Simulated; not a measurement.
# Mn2SbGaS4Br2, PBE: a self-consistent calculation at fixed positions

Program: an electronic-structure code (development build), plane waves with its own PAW datasets. The cell is a crystal's, with a point defect. It was generated, and needn't be a real material.

## Input

Lengths are in Å, energies in eV and positions fractional. Keys for the starting density, mixing and convergence are left out.

```yaml
crystal:
  lattice:
    - [0.038074, 3.879162, -0.016714]
    - [6.297052, -1.876951, -0.095632]
    - [0.32412, 0.043248, -9.813079]
  atoms:
    - { symbol: Mn, position: [0.962238, 0.971439, 0.506537] }
    - { symbol: Sb, position: [0.281308, 0.608514, 0.803184] }
    - { symbol: Ga, position: [0.741327, 0.389195, 0.192321] }
    - { symbol: S, position: [0.905834, 0.793977, 0.747486] }
    - { symbol: S, position: [0.99816, 0.141176, 0.219509] }
    - { symbol: Br, position: [0.411575, 0.748092, 0.436733] }
    - { symbol: Br, position: [0.609887, 0.277452, 0.570139] }
    - { symbol: S, position: [0.305833, 0.676968, 0.062649] }
    - { symbol: S, position: [0.579981, 0.295764, 0.944131] }
    - { symbol: Mn, position: [0.954234, 0.023965, 0.989809] }
kpoints:
  mp_grid: { grid: [5, 3, 2], shift: [0.5, 0.5, 0.0] }
magnetization:
  spin_polarized: false
scf:
  occupations: { method: fermi_dirac }
  lower_state_search: "off"
hamiltonian:
  pseudopotentials: { kind: paw }
  xc: pbe
basis:
  ecutwfc: 420
```

## Result

- Free energy: -27237.4774 eV per cell, -2723.7477 eV per atom (its zero depends on the PAW datasets)
- Energy extrapolated to zero smearing: -27237.2265 eV per cell
- Valence electrons: 96
- k-points at the start of the run: 16
- Spin: not polarised

Electrons near each atom are the smooth valence density's integral over a sphere (radii in Å: Mn 1.40, Sb 1.40, Ga 1.40, S 1.32, Br 1.40). The spheres may overlap, only waves up to 11 Å⁻¹ are summed, and the values aren't ionic charges.

| Atom | Electrons |
|---|---|
| Mn 1 | 14.05 |
| Sb 2 | 13.19 |
| Ga 3 | 11.91 |
| S 4 | 5.57 |
| S 5 | 5.32 |
| Br 6 | 6.07 |
| Br 7 | 5.99 |
| S 8 | 5.13 |
| S 9 | 5.18 |
| Mn 10 | 13.94 |

Long-wave Fourier components of the smooth valence density, as its integral over the cell times exp(-iG·r), in electrons:

| h k l | d, Å | Re | Im |
|---|---|---|---|
| 0 0 1 | 9.806 | 8.55 | 3.27 |
| 0 1 0 | 6.308 | 7.62 | 1.55 |
| 0 1 1 | 5.429 | -22.4 | -6.84 |
| 0 1 -1 | 5.190 | 6.57 | -4.34 |
| 0 0 2 | 4.903 | 12.7 | -1.87 |
| 0 1 2 | 3.967 | 19.3 | -0.20 |
| 0 1 -2 | 3.782 | 39.6 | -1.55 |
| 1 0 0 | 3.728 | 15.5 | 6.76 |
| 1 -1 0 | 3.687 | 8.98 | 6.11 |
| 1 0 1 | 3.510 | 14.0 | -2.15 |
| 1 -1 -1 | 3.459 | 3.02 | 0.62 |
| 1 0 -1 | 3.459 | -11.4 | 0.26 |
| 1 -1 1 | 3.444 | -10.3 | 7.12 |
| 0 0 3 | 3.269 | -17.3 | 2.11 |

This state isn't known to be the ground state.
